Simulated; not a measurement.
# H6Cs2Cr2, PBEsol: a self-consistent calculation at fixed positions

Program: an electronic-structure code (development build), plane waves with its own PAW datasets. The cell is a known structure type with other elements put in, then strained and with its atoms displaced. It was generated, and needn't be a real material.

## Input

Lengths are in Å, energies in eV and positions fractional. Keys for the starting density, mixing and convergence are left out.

```yaml
crystal:
  lattice:
    - [5.070215, 0.043682, 0.025626]
    - [0.050873, 5.92168, -0.042998]
    - [-2.370169, -0.074799, 7.336201]
  atoms:
    - { symbol: H, position: [0.913883, 0.265205, 0.635296] }
    - { symbol: H, position: [0.075211, 0.739784, 0.35223] }
    - { symbol: Cs, position: [0.17566, 0.743376, 0.758239] }
    - { symbol: Cs, position: [0.829385, 0.260161, 0.24108] }
    - { symbol: H, position: [0.68297, 0.452632, 0.831592] }
    - { symbol: H, position: [0.287382, 0.949252, 0.191505] }
    - { symbol: H, position: [0.309963, 0.544984, 0.17272] }
    - { symbol: H, position: [0.691716, 0.03752, 0.809723] }
    - { symbol: Cr, position: [0.808718, 0.255349, 0.765858], spin: 3.0 }
    - { symbol: Cr, position: [0.211116, 0.736996, 0.226261], spin: 3.0 }
kpoints:
  mp_grid: { grid: [4, 3, 3], shift: [0.0, 0.5, 0.5] }
magnetization:
  spin_polarized: true
scf:
  occupations: { method: fermi_dirac, width: 0.0107 }
hamiltonian:
  pseudopotentials: { kind: paw }
  xc: pbesol
basis:
  ecutwfc: 420
```

## Result

- Free energy: -17954.5066 eV per cell, -1795.4507 eV per atom (its zero depends on the PAW datasets)
- Energy extrapolated to zero smearing: -17954.5056 eV per cell
- Valence electrons: 52
- k-points at the start of the run: 19
- Spin: collinear
- Total spin moment of the cell: about 8.0 μB

Electrons near each atom are the smooth valence density's integral over a sphere (radii in Å: H 0.66, Cs 1.40, Cr 1.40). The spheres may overlap, only waves up to 11 Å⁻¹ are summed, and the values aren't ionic charges. The spin moments are the program's own, from other spheres that don't overlap.

| Atom | Electrons | Spin moment, μB |
|---|---|---|
| H 1 | 0.93 | -0.01 |
| H 2 | 0.84 | -0.01 |
| Cs 3 | 6.68 | 0.04 |
| Cs 4 | 6.68 | 0.04 |
| H 5 | 0.75 | -0.02 |
| H 6 | 0.82 | -0.01 |
| H 7 | 0.85 | -0.01 |
| H 8 | 0.72 | -0.02 |
| Cr 9 | 13.93 | 1.55 |
| Cr 10 | 14.13 | 1.61 |

Long-wave Fourier components of the smooth valence density, as its integral over the cell times exp(-iG·r), in electrons:

| h k l | d, Å | Re | Im |
|---|---|---|---|
| 0 0 1 | 7.348 | 4.41 | 0.03 |
| 0 1 0 | 5.920 | -2.25 | 0.02 |
| 1 0 0 | 4.832 | 12.6 | -0.50 |
| 1 0 -1 | 4.750 | 15.6 | -1.63 |
| 0 1 -1 | 4.644 | -14.8 | -0.06 |
| 0 1 1 | 4.577 | 14.1 | 1.26 |
| 1 1 0 | 3.766 | 29.1 | -0.90 |
| 1 1 -1 | 3.744 | -1.01 | 0.44 |
| 1 -1 0 | 3.722 | -29.8 | 1.70 |
| 0 0 2 | 3.674 | -31.3 | -1.04 |
| 1 -1 -1 | 3.667 | 0.10 | -0.23 |
| 1 0 1 | 3.572 | -16.6 | 0.35 |
| 1 0 -2 | 3.474 | -3.36 | 0.48 |
| 0 1 -2 | 3.142 | -1.95 | -0.17 |

This state isn't known to be the ground state.
